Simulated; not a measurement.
# PdSb2, a composed functional: a self-consistent calculation at fixed positions

Program: an electronic-structure code (development build), plane waves with its own PAW datasets. The cell is a known structure type with other elements put in, then strained and with its atoms displaced. It was generated, and needn't be a real material.

## Input

Lengths are in Å, energies in eV and positions fractional. Keys for the starting density, mixing and convergence are left out.

```yaml
crystal:
  lattice:
    - [-0.060815, 3.315568, 3.2882]
    - [3.195882, -0.062846, 3.290231]
    - [3.217163, 3.338879, -0.084127]
  atoms:
    - { symbol: Pd, position: [0.000759, 0.98838, 0.989862] }
    - { symbol: Sb, position: [0.255775, 0.235025, 0.250276] }
    - { symbol: Sb, position: [0.738586, 0.741864, 0.760389] }
kpoints:
  mp_grid: { grid: [3, 3, 3], shift: [0, 0, 0] }
magnetization:
  spin_polarized: false
scf:
  occupations: { method: methfessel_paxton, width: 0.0498 }
hamiltonian:
  pseudopotentials: { kind: paw }
  xc:
    exchange: pbe
    correlation: pbe
    exx: { coeff: 0.372, omega: 0.231 }
basis:
  ecutwfc: 420
```

## Result

The hybrid ran on the mesh above. Its free energy and density were then corrected to a 5×5×5 mesh, by adding the change that a PBE run showed between the two meshes.

- Free energy: -19959.1218 eV per cell, -6653.0406 eV per atom (its zero depends on the PAW datasets)
- Valence electrons: 48
- k-points at the start of the run: 14
- Spin: not polarised

Electrons near each atom are the smooth valence density's integral over a sphere (radii in Å: Pd 1.40, Sb 1.40). The spheres may overlap, only waves up to 11 Å⁻¹ are summed, and the values aren't ionic charges.

| Atom | Electrons |
|---|---|
| Pd 1 | 17.40 |
| Sb 2 | 12.98 |
| Sb 3 | 12.98 |

Long-wave Fourier components of the smooth valence density, as its integral over the cell times exp(-iG·r), in electrons:

| h k l | d, Å | Re | Im |
|---|---|---|---|
| 0 0 1 | 3.868 | 14.4 | 0.86 |
| 1 0 0 | 3.834 | 12.6 | -0.08 |
| 0 1 0 | 3.834 | 14.1 | 1.04 |
| 1 1 1 | 3.740 | 13.5 | 1.79 |
| 1 0 1 | 3.358 | -6.57 | 1.05 |
| 1 1 0 | 3.330 | -6.46 | -0.86 |
| 0 1 1 | 3.236 | -6.42 | 0.95 |
| 0 1 -1 | 2.396 | 23.7 | 1.60 |
| 1 0 -1 | 2.350 | 23.1 | 0.08 |
| 1 -1 0 | 2.345 | 23.1 | -1.48 |
| 2 1 1 | 2.334 | 22.9 | 2.19 |
| 1 1 2 | 2.316 | 22.6 | 2.09 |
| 1 2 1 | 2.292 | 22.2 | 3.58 |
| 1 -1 1 | 2.033 | 6.99 | -0.05 |

This state isn't known to be the ground state.
